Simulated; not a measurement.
# Na2Cr2S4, a composed functional: a self-consistent calculation at fixed positions

Program: an electronic-structure code (development build), plane waves with its own PAW datasets. The cell is a slab in vacuum. It was generated, and needn't be a real material.

## Input

Lengths are in Å, energies in eV and positions fractional. Keys for the starting density, mixing and convergence are left out.

```yaml
crystal:
  lattice:
    - [3.545215, 0.0, 0.0]
    - [1.806975, -3.087346, 0.0]
    - [0.0, 0.0, 28.15323313]
  atoms:
    - { symbol: Na, position: [0.512069, 0.571675, 0.30191914] }
    - { symbol: Na, position: [0.888346, 0.882287, 0.53319093] }
    - { symbol: Cr, position: [0.248295, 0.205731, 0.41775294] }
    - { symbol: Cr, position: [0.586634, 0.505875, 0.64921905] }
    - { symbol: S, position: [0.888759, 0.839729, 0.37001764] }
    - { symbol: S, position: [0.175485, 0.275046, 0.6004432] }
    - { symbol: S, position: [0.57288, 0.533147, 0.46171738] }
    - { symbol: S, position: [0.850065, 0.871824, 0.69808086] }
kpoints:
  mp_grid: { grid: [6, 6, 1], shift: [0.0, 0.5, 0.0] }
magnetization:
  spin_polarized: false
scf:
  occupations: { method: fermi_dirac, width: 0.0152 }
  lower_state_search: "off"
hamiltonian:
  pseudopotentials: { kind: paw }
  xc: { exchange: rpw86, correlation: lyp }
efield:
  axis: 3
  dipole_correction: true
  amplitude: -0.219
basis:
  ecutwfc: 420
```

## Result

- Free energy: -13469.8082 eV per cell, -1683.7260 eV per atom (its zero depends on the PAW datasets)
- Energy extrapolated to zero smearing: -13469.8011 eV per cell
- Valence electrons: 70
- k-points at the start of the run: 18
- Spin: not polarised

Electrons near each atom are the smooth valence density's integral over a sphere (radii in Å: Na 1.40, Cr 1.40, S 1.32). The spheres may overlap, only waves up to 11 Å⁻¹ are summed, and the values aren't ionic charges.

| Atom | Electrons |
|---|---|
| Na 1 | 8.29 |
| Na 2 | 8.33 |
| Cr 3 | 13.43 |
| Cr 4 | 13.32 |
| S 5 | 5.45 |
| S 6 | 5.44 |
| S 7 | 5.48 |
| S 8 | 5.23 |

Long-wave Fourier components of the smooth valence density, as the integral over the cell of the density times exp(-iG·r), in electrons:

| h k l | d, Å | Re | Im |
|---|---|---|---|
| 0 0 1 | 28.153 | -48.5 | 1.15 |
| 0 0 2 | 14.077 | 5.90 | -0.03 |
| 0 0 3 | 9.384 | 18.9 | -4.33 |
| 0 0 4 | 7.038 | -13.9 | 10.0 |
| 0 0 5 | 5.631 | -0.15 | -12.1 |
| 0 0 6 | 4.692 | 2.47 | 6.03 |
| 0 0 7 | 4.022 | 5.03 | 7.40 |
| 0 0 8 | 3.519 | -8.50 | -19.8 |
| 0 0 9 | 3.128 | 3.97 | 21.3 |
| 1 1 0 | 3.089 | 4.14 | -1.72 |
| 0 1 0 | 3.087 | -7.79 | 0.79 |
| 1 1 1 | 3.071 | -1.14 | 2.93 |
| 1 1 -1 | 3.071 | 3.08 | -3.72 |
| 0 1 1 | 3.069 | 0.53 | 0.71 |

This state isn't known to be the ground state. Spin polarisation was switched off, and a magnetic state may lie much lower.
